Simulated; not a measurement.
# Rb3Se6Bi, a composed functional: a self-consistent calculation at fixed positions

Program: an electronic-structure code (development build), plane waves with its own PAW datasets. The cell is a known structure type with other elements put in, at an estimated volume. It was generated, and needn't be a real material.

## Input

Lengths are in Å, energies in eV and positions fractional. Keys for the starting density, mixing and convergence are left out.

```yaml
crystal:
  lattice:
    - [0.0, 7.381264, 0.0]
    - [7.381264, 0.0, 0.0]
    - [3.690632, 3.690632, -5.329657]
  atoms:
    - { symbol: Rb, position: [0.5, 0.5, 0.0] }
    - { symbol: Se, position: [0.21, 0.21, 0.58] }
    - { symbol: Se, position: [0.79, 0.79, 0.42] }
    - { symbol: Rb, position: [0.75, 0.25, 0.5] }
    - { symbol: Rb, position: [0.25, 0.75, 0.5] }
    - { symbol: Se, position: [0.0, 0.29, 0.0] }
    - { symbol: Se, position: [0.29, 0.0, 0.0] }
    - { symbol: Se, position: [0.0, 0.71, 0.0] }
    - { symbol: Se, position: [0.71, 0.0, 0.0] }
    - { symbol: Bi, position: [0.0, 0.0, 0.0] }
kpoints:
  mp_grid: { grid: [3, 3, 4], shift: [0.0, 0.0, 0.0] }
magnetization:
  spin_polarized: false
scf:
  occupations: { method: fermi_dirac }
  lower_state_search: "off"
hamiltonian:
  pseudopotentials: { kind: paw }
  xc: { exchange: r2scan, correlation: pbe }
basis:
  ecutwfc: 500
```

## Result

- Free energy: -55096.1797 eV per cell, -5509.6180 eV per atom (its zero depends on the PAW datasets)
- Energy extrapolated to zero smearing: -55095.9922 eV per cell
- Valence electrons: 138
- k-points at the start of the run: 14
- Spin: not polarised

Electrons near each atom are the smooth valence density's integral over a sphere (radii in Å: Rb 1.40, Se 1.40, Bi 1.40). The spheres may overlap, only waves up to 11 Å⁻¹ are summed, and the values aren't ionic charges.

| Atom | Electrons |
|---|---|
| Rb 1 | 7.45 |
| Se 2 | 15.37 |
| Se 3 | 15.37 |
| Rb 4 | 7.56 |
| Rb 5 | 7.56 |
| Se 6 | 15.50 |
| Se 7 | 15.50 |
| Se 8 | 15.50 |
| Se 9 | 15.50 |
| Bi 10 | 14.80 |

Long-wave Fourier components of the smooth valence density, as its integral over the cell times exp(-iG·r), in electrons:

| h k l | d, Å | Re | Im |
|---|---|---|---|
| 0 1 0 | 6.068 | 34.1 | 0.00 |
| 0 1 1 | 6.068 | 34.1 | 0.00 |
| 1 0 0 | 6.068 | 34.1 | 0.00 |
| 1 0 1 | 6.068 | 34.1 | 0.00 |
| 0 0 1 | 5.330 | 36.2 | 0.00 |
| 1 1 1 | 5.219 | 19.0 | 0.00 |
| 1 -1 0 | 5.219 | 19.0 | 0.00 |
| 1 1 0 | 3.729 | -8.69 | 0.00 |
| 1 1 2 | 3.729 | -8.69 | 0.00 |
| 1 -1 1 | 3.729 | -8.69 | 0.00 |
| 1 -1 -1 | 3.729 | -8.69 | 0.00 |
| 0 2 1 | 3.691 | 52.6 | 0.00 |
| 2 0 1 | 3.691 | 52.6 | 0.00 |
| 0 1 2 | 3.201 | 5.24 | 0.00 |

This state isn't known to be the ground state.
